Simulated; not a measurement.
# O6Sr2YRu, a composed functional: a self-consistent calculation at fixed positions

Program: an electronic-structure code (development build), plane waves with its own PAW datasets. The cell is a known structure type with other elements put in, at an estimated volume. It was generated, and needn't be a real material.

## Input

Lengths are in Å, energies in eV and positions fractional. Keys for the starting density, mixing and convergence are left out.

```yaml
crystal:
  lattice:
    - [0.0, 4.056801, 4.056801]
    - [4.056801, 0.0, 4.056801]
    - [4.056801, 4.056801, 0.0]
  atoms:
    - { symbol: O, position: [0.7343, 0.2657, 0.2657] }
    - { symbol: O, position: [0.2657, 0.7343, 0.2657] }
    - { symbol: O, position: [0.2657, 0.7343, 0.7343] }
    - { symbol: O, position: [0.7343, 0.2657, 0.7343] }
    - { symbol: O, position: [0.2657, 0.2657, 0.7343] }
    - { symbol: O, position: [0.7343, 0.7343, 0.2657] }
    - { symbol: Sr, position: [0.25, 0.25, 0.25] }
    - { symbol: Sr, position: [0.75, 0.75, 0.75] }
    - { symbol: "Y", position: [0.0, 0.0, 0.0] }
    - { symbol: Ru, position: [0.5, 0.5, 0.5] }
kpoints:
  mp_grid: { grid: [2, 2, 2], shift: [0, 0, 0] }
magnetization:
  spin_polarized: false
scf:
  occupations: { method: fermi_dirac, width: 0.0548 }
hamiltonian:
  pseudopotentials: { kind: paw }
  xc: { exchange: pbesol, correlation: pbesol, exx: { coeff: 0.337 } }
basis:
  ecutwfc: 420
```

## Result

The hybrid ran on the mesh above. Its free energy and density were then corrected to a 4×4×4 mesh, by adding the change that a PBEsol run showed between the two meshes.

- Free energy: -20078.9984 eV per cell, -2007.8998 eV per atom (its zero depends on the PAW datasets)
- Valence electrons: 83
- k-points at the start of the run: 3
- Spin: not polarised

Electrons near each atom are the smooth valence density's integral over a sphere (radii in Å: O 0.95, Sr 1.40, Y 1.40, Ru 1.40). The spheres may overlap, only waves up to 11 Å⁻¹ are summed, and the values aren't ionic charges.

| Atom | Electrons |
|---|---|
| O 1 | 5.76 |
| O 2 | 5.76 |
| O 3 | 5.76 |
| O 4 | 5.76 |
| O 5 | 5.76 |
| O 6 | 5.76 |
| Sr 7 | 7.96 |
| Sr 8 | 7.96 |
| Y 9 | 9.41 |
| Ru 10 | 16.40 |

Long-wave Fourier components of the smooth valence density, as the integral over the cell of the density times exp(-iG·r), in electrons:

| h k l | d, Å | Re | Im |
|---|---|---|---|
| 0 0 1 | 4.684 | -7.93 | 0.00 |
| 0 1 0 | 4.684 | -7.93 | 0.00 |
| 1 0 0 | 4.684 | -7.93 | 0.00 |
| 1 1 1 | 4.684 | -7.93 | 0.00 |
| 0 1 1 | 4.057 | 16.9 | 0.00 |
| 1 0 1 | 4.057 | 16.9 | 0.00 |
| 1 1 0 | 4.057 | 16.9 | 0.00 |
| 0 1 -1 | 2.869 | 14.2 | 0.00 |
| 1 0 -1 | 2.869 | 14.2 | 0.00 |
| 1 1 2 | 2.869 | 14.2 | 0.00 |
| 1 2 1 | 2.869 | 14.2 | 0.00 |
| 1 -1 0 | 2.869 | 14.2 | 0.00 |
| 2 1 1 | 2.869 | 14.2 | 0.00 |
| 0 1 2 | 2.446 | -2.77 | 0.00 |

This state isn't known to be the ground state.
